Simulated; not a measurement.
# Eu2Cl4, PBEsol +U: a self-consistent calculation at fixed positions

Program: an electronic-structure code (development build), plane waves with its own PAW datasets. The cell is a known structure type with other elements put in, at an estimated volume. It was generated, and needn't be a real material.

## Input

Lengths are in Å, energies in eV and positions fractional. Keys for the starting density, mixing and convergence are left out.

```yaml
crystal:
  lattice:
    - [3.45390636, 3.45390636, 0.0]
    - [-3.45390636, 3.45390636, 0.0]
    - [0.0, 0.0, 6.90781273]
  atoms:
    - { symbol: Eu, position: [0.0, 0.0, 0.0], spin: 7.0 }
    - { symbol: Eu, position: [0.5, 0.5, 0.5], spin: 7.0 }
    - { symbol: Cl, position: [0.5, 0.0, 0.25] }
    - { symbol: Cl, position: [0.0, 0.5, 0.75] }
    - { symbol: Cl, position: [0.5, 0.0, 0.75] }
    - { symbol: Cl, position: [0.0, 0.5, 0.25] }
kpoints:
  mp_grid: { grid: [4, 4, 3], shift: [0.5, 0.5, 0.5] }
magnetization:
  spin_polarized: true
scf:
  occupations: { method: gaussian, width: 0.0542 }
hamiltonian:
  pseudopotentials: { kind: paw }
  xc: pbesol
  hubbard:
    projectors: all-electron-ortho-atomic
    sites: [{ species: Eu, l: f, u_eff: 6.55 }]
basis:
  ecutwfc: 420
```

## Result

- Free energy: -21586.1451 eV per cell, -3597.6909 eV per atom (its zero depends on the PAW datasets)
- Energy extrapolated to zero smearing: -21586.1451 eV per cell
- Valence electrons: 62
- k-points at the start of the run: 6
- Spin: collinear
- Total spin moment of the cell: about 14.0 μB

Electrons near each atom are the smooth valence density's integral over a sphere (radii in Å: Eu 1.40, Cl 1.28). The spheres may overlap, only waves up to 11 Å⁻¹ are summed, and the values aren't ionic charges. The spin moments are the program's own, from other spheres that don't overlap.

| Atom | Electrons | Spin moment, μB |
|---|---|---|
| Eu 1 | 14.80 | 6.90 |
| Eu 2 | 14.80 | 6.90 |
| Cl 3 | 6.24 | -0.02 |
| Cl 4 | 6.24 | -0.02 |
| Cl 5 | 6.24 | -0.02 |
| Cl 6 | 6.24 | -0.02 |

Long-wave Fourier components of the smooth valence density, as the integral over the cell of the density times exp(-iG·r), in electrons:

| h k l | d, Å | Re | Im |
|---|---|---|---|
| 0 1 1 | 3.988 | 23.9 | 0.00 |
| 0 1 -1 | 3.988 | 23.9 | 0.00 |
| 1 0 1 | 3.988 | 23.9 | 0.00 |
| 1 0 -1 | 3.988 | 23.9 | 0.00 |
| 0 0 2 | 3.454 | 4.97 | 0.00 |
| 1 1 0 | 3.454 | 4.97 | 0.00 |
| 1 -1 0 | 3.454 | 4.97 | 0.00 |
| 1 1 2 | 2.442 | 25.8 | 0.00 |
| 1 1 -2 | 2.442 | 25.8 | 0.00 |
| 1 -1 2 | 2.442 | 25.8 | 0.00 |
| 1 -1 -2 | 2.442 | 25.8 | 0.00 |
| 0 2 0 | 2.442 | 25.8 | 0.00 |
| 2 0 0 | 2.442 | 25.8 | 0.00 |
| 0 1 3 | 2.083 | 13.0 | 0.00 |

This state isn't known to be the ground state.
